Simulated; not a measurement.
# NiSmDy, PBE: a self-consistent calculation at fixed positions

Program: an electronic-structure code (development build), plane waves with its own PAW datasets. The cell is a known structure type with other elements put in, then strained and with its atoms displaced. It was generated, and needn't be a real material.

## Input

Lengths are in Å, energies in eV and positions fractional. Keys for the starting density, mixing and convergence are left out.

```yaml
crystal:
  lattice:
    - [0.012687, 3.108311, 3.096354]
    - [3.214758, 0.008498, 3.100543]
    - [3.246272, 3.144014, -0.023016]
  atoms:
    - { symbol: Ni, position: [0.244532, 0.256851, 0.244762] }
    - { symbol: Sm, position: [0.995624, 0.998346, 0.011492] }
    - { symbol: Dy, position: [0.508543, 0.481988, 0.505199] }
kpoints:
  mp_grid: { grid: [5, 5, 5], shift: [0.5, 0.5, 0.5] }
magnetization:
  spin_polarized: false
scf:
  occupations: { method: fermi_dirac }
  lower_state_search: "off"
hamiltonian:
  pseudopotentials: { kind: paw }
  xc: pbe
basis:
  ecutwfc: 420
```

## Result

- Free energy: -24681.8043 eV per cell, -8227.2681 eV per atom (its zero depends on the PAW datasets)
- Energy extrapolated to zero smearing: -24681.1417 eV per cell
- Valence electrons: 54
- k-points at the start of the run: 63
- Spin: not polarised

Electrons near each atom are the smooth valence density's integral over a sphere (radii in Å: Ni 1.38, Sm 1.40, Dy 1.40). The spheres may overlap, only waves up to 11 Å⁻¹ are summed, and the values aren't ionic charges.

| Atom | Electrons |
|---|---|
| Ni 1 | 17.93 |
| Sm 2 | 13.98 |
| Dy 3 | 18.16 |

Long-wave Fourier components of the smooth valence density, as its integral over the cell times exp(-iG·r), in electrons:

| h k l | d, Å | Re | Im |
|---|---|---|---|
| 0 0 1 | 3.673 | -3.60 | -15.1 |
| 1 1 1 | 3.637 | -4.44 | 14.1 |
| 0 1 0 | 3.625 | -4.63 | -16.3 |
| 1 0 0 | 3.618 | -3.55 | -13.7 |
| 0 1 1 | 3.224 | 8.36 | 0.64 |
| 1 0 1 | 3.122 | 8.05 | -2.46 |
| 1 1 0 | 3.110 | 8.00 | 1.23 |
| 1 1 2 | 2.258 | 27.5 | -0.06 |
| 1 0 -1 | 2.245 | 27.4 | 0.42 |
| 1 2 1 | 2.232 | 27.2 | 1.01 |
| 1 -1 0 | 2.227 | 27.0 | -0.65 |
| 0 1 -1 | 2.213 | 26.9 | 1.05 |
| 2 1 1 | 2.194 | 26.7 | 0.36 |
| 0 1 2 | 1.944 | -3.80 | 9.06 |

This state isn't known to be the ground state.
